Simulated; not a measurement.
# BeAu, PBEsol with spin-orbit coupling: a self-consistent calculation at fixed positions

Program: an electronic-structure code (development build), plane waves with its own PAW datasets. The cell is a known structure type with other elements put in, at an estimated volume. It was generated, and needn't be a real material.

## Input

Lengths are in Å, energies in eV and positions fractional. Keys for the starting density, mixing and convergence are left out.

```yaml
crystal:
  lattice:
    - [2.919328, 0.0, 0.0]
    - [0.0, 2.919328, 0.0]
    - [0.0, 0.0, 2.919328]
  atoms:
    - { symbol: Be, position: [0.0, 0.0, 0.0] }
    - { symbol: Au, position: [0.5, 0.5, 0.5] }
kpoints:
  mp_grid: { grid: [6, 6, 6], shift: [0.0, 0.0, 0.0] }
magnetization:
  noncollinear: true
  spin_orbit: true
scf:
  occupations: { method: fermi_dirac }
hamiltonian:
  pseudopotentials: { kind: paw_fr }
  xc: pbesol
basis:
  ecutwfc: 420
```

## Result

- Free energy: -13134.5719 eV per cell, -6567.2859 eV per atom (its zero depends on the PAW datasets)
- Energy extrapolated to zero smearing: -13134.5636 eV per cell
- Valence electrons: 21
- k-points at the start of the run: 20
- Spin: spinor wavefunctions, with every site's spin moment under 0.01 μB

Electrons near each atom are the smooth valence density's integral over a sphere (radii in Å: Be 1.31, Au 1.40). The spheres may overlap, only waves up to 11 Å⁻¹ are summed, and the values aren't ionic charges.

| Atom | Electrons |
|---|---|
| Be 1 | 2.03 |
| Au 2 | 18.08 |

Long-wave Fourier components of the smooth valence density, as the integral over the cell of the density times exp(-iG·r), in electrons:

| h k l | d, Å | Re | Im |
|---|---|---|---|
| 0 0 1 | 2.919 | -10.9 | 0.00 |
| 0 1 0 | 2.919 | -10.9 | 0.00 |
| 1 0 0 | 2.919 | -10.9 | 0.00 |
| 0 1 1 | 2.064 | 7.39 | 0.00 |
| 0 1 -1 | 2.064 | 7.39 | 0.00 |
| 1 0 1 | 2.064 | 7.39 | 0.00 |
| 1 0 -1 | 2.064 | 7.39 | 0.00 |
| 1 1 0 | 2.064 | 7.39 | 0.00 |
| 1 -1 0 | 2.064 | 7.39 | 0.00 |
| 1 1 1 | 1.685 | -5.07 | 0.00 |
| 1 1 -1 | 1.685 | -5.07 | 0.00 |
| 1 -1 1 | 1.685 | -5.07 | 0.00 |
| 1 -1 -1 | 1.685 | -5.07 | 0.00 |
| 0 0 2 | 1.460 | 3.42 | 0.00 |

This state isn't known to be the ground state.
